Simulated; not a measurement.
# S8Y4Rb2Cu2, PBE: a self-consistent calculation at fixed positions

Program: an electronic-structure code (development build), plane waves with its own PAW datasets. The cell is a known structure type with other elements put in, then strained and with its atoms displaced. It was generated, and needn't be a real material.

## Input

Lengths are in Å, energies in eV and positions fractional. Keys for the starting density, mixing and convergence are left out.

```yaml
crystal:
  lattice:
    - [4.066007, -0.01818, 0.017896]
    - [2.063733, -6.875279, -0.063796]
    - [-0.061962, -0.14901, -14.055761]
  atoms:
    - { symbol: S, position: [0.289626, 0.471603, 0.385049] }
    - { symbol: S, position: [0.728356, 0.55688, 0.896475] }
    - { symbol: S, position: [0.742909, 0.511064, 0.620987] }
    - { symbol: S, position: [0.270626, 0.474677, 0.094762] }
    - { symbol: "Y", position: [0.388031, 0.240374, 0.953175] }
    - { symbol: "Y", position: [0.696606, 0.733877, 0.439311] }
    - { symbol: "Y", position: [0.601619, 0.757145, 0.073251] }
    - { symbol: "Y", position: [0.37064, 0.300494, 0.567658] }
    - { symbol: S, position: [0.930755, 0.00627, 0.995595] }
    - { symbol: S, position: [0.051989, 0.967838, 0.512632] }
    - { symbol: Rb, position: [0.124358, 0.766701, 0.749282] }
    - { symbol: Rb, position: [0.873061, 0.218305, 0.235063] }
    - { symbol: S, position: [0.384926, 0.128892, 0.755564] }
    - { symbol: S, position: [0.598259, 0.872691, 0.25162] }
    - { symbol: Cu, position: [0.833074, 0.314906, 0.75012] }
    - { symbol: Cu, position: [0.136383, 0.682357, 0.268969] }
kpoints:
  mp_grid: { grid: [5, 3, 2], shift: [0.5, 0.5, 0.0] }
magnetization:
  spin_polarized: false
scf:
  occupations: { method: fermi_dirac }
  lower_state_search: "off"
hamiltonian:
  pseudopotentials: { kind: paw }
  xc: pbe
basis:
  ecutwfc: 420
```

## Result

- Free energy: -42420.3480 eV per cell, -2651.2717 eV per atom (its zero depends on the PAW datasets)
- Energy extrapolated to zero smearing: -42420.3426 eV per cell
- Valence electrons: 148
- k-points at the start of the run: 16
- Spin: not polarised

Electrons near each atom are the smooth valence density's integral over a sphere (radii in Å: S 1.32, Y 1.40, Rb 1.40, Cu 1.40). The spheres may overlap, only waves up to 11 Å⁻¹ are summed, and the values aren't ionic charges.

| Atom | Electrons |
|---|---|
| S 1 | 5.47 |
| S 2 | 5.27 |
| S 3 | 5.51 |
| S 4 | 5.38 |
| Y 5 | 8.88 |
| Y 6 | 8.76 |
| Y 7 | 8.78 |
| Y 8 | 8.80 |
| S 9 | 5.46 |
| S 10 | 5.28 |
| Rb 11 | 7.51 |
| Rb 12 | 7.50 |
| S 13 | 5.37 |
| S 14 | 5.46 |
| Cu 15 | 18.61 |
| Cu 16 | 18.69 |

Long-wave Fourier components of the smooth valence density, as its integral over the cell times exp(-iG·r), in electrons:

| h k l | d, Å | Re | Im |
|---|---|---|---|
| 0 0 1 | 14.053 | -0.26 | 0.10 |
| 0 0 2 | 7.027 | -20.3 | 0.21 |
| 0 1 0 | 6.865 | -18.0 | 1.67 |
| 0 1 1 | 6.221 | 40.6 | -4.89 |
| 0 1 -1 | 6.117 | -31.2 | -2.89 |
| 0 1 2 | 4.963 | 2.94 | -0.53 |
| 0 1 -2 | 4.859 | 14.9 | 0.86 |
| 0 0 3 | 4.684 | 7.61 | -1.66 |
| 0 1 3 | 3.908 | -5.97 | 2.68 |
| 1 1 0 | 3.908 | 6.21 | 5.72 |
| 1 0 0 | 3.889 | 8.12 | 3.21 |
| 0 1 -3 | 3.832 | -1.45 | 0.70 |
| 1 1 -1 | 3.768 | -23.3 | -6.29 |
| 1 1 1 | 3.763 | 20.6 | 1.08 |

This state isn't known to be the ground state.
